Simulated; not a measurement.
# CrNaS2, a composed functional: a self-consistent calculation at fixed positions

Program: an electronic-structure code (development build), plane waves with its own PAW datasets. The cell is disordered. It was generated, and needn't be a real material.

## Input

Lengths are in Å, energies in eV and positions fractional. Keys for the starting density, mixing and convergence are left out.

```yaml
crystal:
  lattice:
    - [3.795454, -0.308633, -0.619457]
    - [0.031923, 4.510667, 0.060761]
    - [0.358717, 0.079439, 4.323966]
  atoms:
    - { symbol: Cr, position: [0.916367, 0.289322, 0.849967] }
    - { symbol: Na, position: [0.407155, 0.308317, 0.358408] }
    - { symbol: S, position: [0.139676, 0.798144, 0.068039] }
    - { symbol: S, position: [0.587015, 0.784139, 0.731434] }
kpoints:
  mp_grid: { grid: [5, 4, 4], shift: [0.5, 0.5, 0.5] }
magnetization:
  spin_polarized: false
scf:
  occupations: { method: fermi_dirac, width: 0.0239 }
  lower_state_search: "off"
hamiltonian:
  pseudopotentials: { kind: paw }
  xc: { exchange: r2scan, correlation: pbe }
basis:
  ecutwfc: 500
```

## Result

- Free energy: -6679.3258 eV per cell, -1669.8314 eV per atom (its zero depends on the PAW datasets)
- Energy extrapolated to zero smearing: -6679.3217 eV per cell
- Valence electrons: 35
- k-points at the start of the run: 40
- Spin: not polarised

Electrons near each atom are the smooth valence density's integral over a sphere (radii in Å: Cr 1.40, Na 1.40, S 1.32). The spheres may overlap, only waves up to 11 Å⁻¹ are summed, and the values aren't ionic charges.

| Atom | Electrons |
|---|---|
| Cr 1 | 12.99 |
| Na 2 | 8.44 |
| S 3 | 5.31 |
| S 4 | 5.29 |

Long-wave Fourier components of the smooth valence density, as the integral over the cell of the density times exp(-iG·r), in electrons:

| h k l | d, Å | Re | Im |
|---|---|---|---|
| 0 1 0 | 4.497 | -3.39 | -10.2 |
| 0 0 1 | 4.324 | 5.02 | 5.53 |
| 1 0 0 | 3.835 | 2.41 | 0.47 |
| 0 1 1 | 3.159 | 1.90 | 0.73 |
| 0 1 -1 | 3.076 | -0.27 | 0.24 |
| 1 -1 0 | 3.029 | -1.72 | 3.11 |
| 1 0 -1 | 2.987 | 18.9 | -4.85 |
| 1 1 0 | 2.818 | 1.65 | -3.18 |
| 1 0 1 | 2.764 | 1.19 | 11.1 |
| 1 -1 -1 | 2.579 | 2.43 | 11.8 |
| 1 1 -1 | 2.406 | -8.58 | -8.67 |
| 1 -1 1 | 2.393 | -16.2 | -3.17 |
| 1 1 1 | 2.318 | 15.0 | -6.16 |
| 0 2 0 | 2.248 | -13.0 | 8.59 |

This state isn't known to be the ground state. Spin polarisation was switched off, and a magnetic state may lie much lower.
